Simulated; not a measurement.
# Cl4Bi2Ag2S2, a composed functional: a self-consistent calculation at fixed positions

Program: an electronic-structure code (development build), plane waves with its own PAW datasets. The cell is strained, with displaced atoms. It was generated, and needn't be a real material.

## Input

Lengths are in Å, energies in eV and positions fractional. Keys for the starting density, mixing and convergence are left out.

```yaml
crystal:
  lattice:
    - [3.871722, 0.034911, -0.106908]
    - [1.875587, -6.82854, -0.107854]
    - [0.237562, -0.070016, -9.197848]
  atoms:
    - { symbol: Cl, position: [0.295598, 0.33682, 0.472308] }
    - { symbol: Cl, position: [0.623594, 0.701917, 0.967076] }
    - { symbol: Cl, position: [0.658738, 0.674364, 0.555709] }
    - { symbol: Cl, position: [0.312657, 0.322827, 0.079985] }
    - { symbol: Bi, position: [0.290927, 0.43648, 0.74789] }
    - { symbol: Bi, position: [0.757115, 0.561951, 0.218582] }
    - { symbol: Ag, position: [0.038445, 0.940121, 0.485576] }
    - { symbol: Ag, position: [0.085356, 0.990157, 0.98872] }
    - { symbol: S, position: [0.018992, 0.162271, 0.752994] }
    - { symbol: S, position: [0.068763, 0.828661, 0.274872] }
kpoints:
  mp_grid: { grid: [5, 3, 2], shift: [0.5, 0.5, 0.5] }
magnetization:
  spin_polarized: false
scf:
  occupations: { method: fermi_dirac }
  lower_state_search: "off"
hamiltonian:
  pseudopotentials: { kind: paw }
  xc: { exchange: { rpbe: 0.35, slater: 0.65 }, correlation: vwn5 }
basis:
  ecutwfc: 420
```

## Result

- Free energy: -45560.7561 eV per cell, -4556.0756 eV per atom (its zero depends on the PAW datasets)
- Energy extrapolated to zero smearing: -45560.7556 eV per cell
- Valence electrons: 108
- k-points at the start of the run: 15
- Spin: not polarised

Electrons near each atom are the smooth valence density's integral over a sphere (radii in Å: Cl 1.28, Bi 1.40, Ag 1.40, S 1.32). The spheres may overlap, only waves up to 11 Å⁻¹ are summed, and the values aren't ionic charges.

| Atom | Electrons |
|---|---|
| Cl 1 | 6.19 |
| Cl 2 | 6.26 |
| Cl 3 | 6.21 |
| Cl 4 | 6.22 |
| Bi 5 | 12.65 |
| Bi 6 | 12.69 |
| Ag 7 | 18.17 |
| Ag 8 | 17.97 |
| S 9 | 5.33 |
| S 10 | 5.57 |

Long-wave Fourier components of the smooth valence density, as its integral over the cell times exp(-iG·r), in electrons:

| h k l | d, Å | Re | Im |
|---|---|---|---|
| 0 0 1 | 9.187 | 1.25 | -0.77 |
| 0 1 0 | 6.845 | 4.45 | 8.01 |
| 0 1 1 | 5.532 | 11.9 | -3.63 |
| 0 1 -1 | 5.446 | -11.0 | -4.29 |
| 0 0 2 | 4.593 | 18.4 | -1.83 |
| 0 1 2 | 3.843 | 33.3 | 18.3 |
| 0 1 -2 | 3.786 | 36.8 | -2.75 |
| 1 0 0 | 3.740 | 22.5 | -14.0 |
| 1 1 0 | 3.704 | 15.8 | -6.10 |
| 1 0 1 | 3.522 | 9.64 | -4.78 |
| 1 1 1 | 3.503 | -9.18 | -9.30 |
| 0 2 0 | 3.422 | 22.6 | 12.2 |
| 1 0 -1 | 3.408 | -14.8 | 1.51 |
| 1 1 -1 | 3.370 | 5.17 | -12.0 |

This state isn't known to be the ground state.
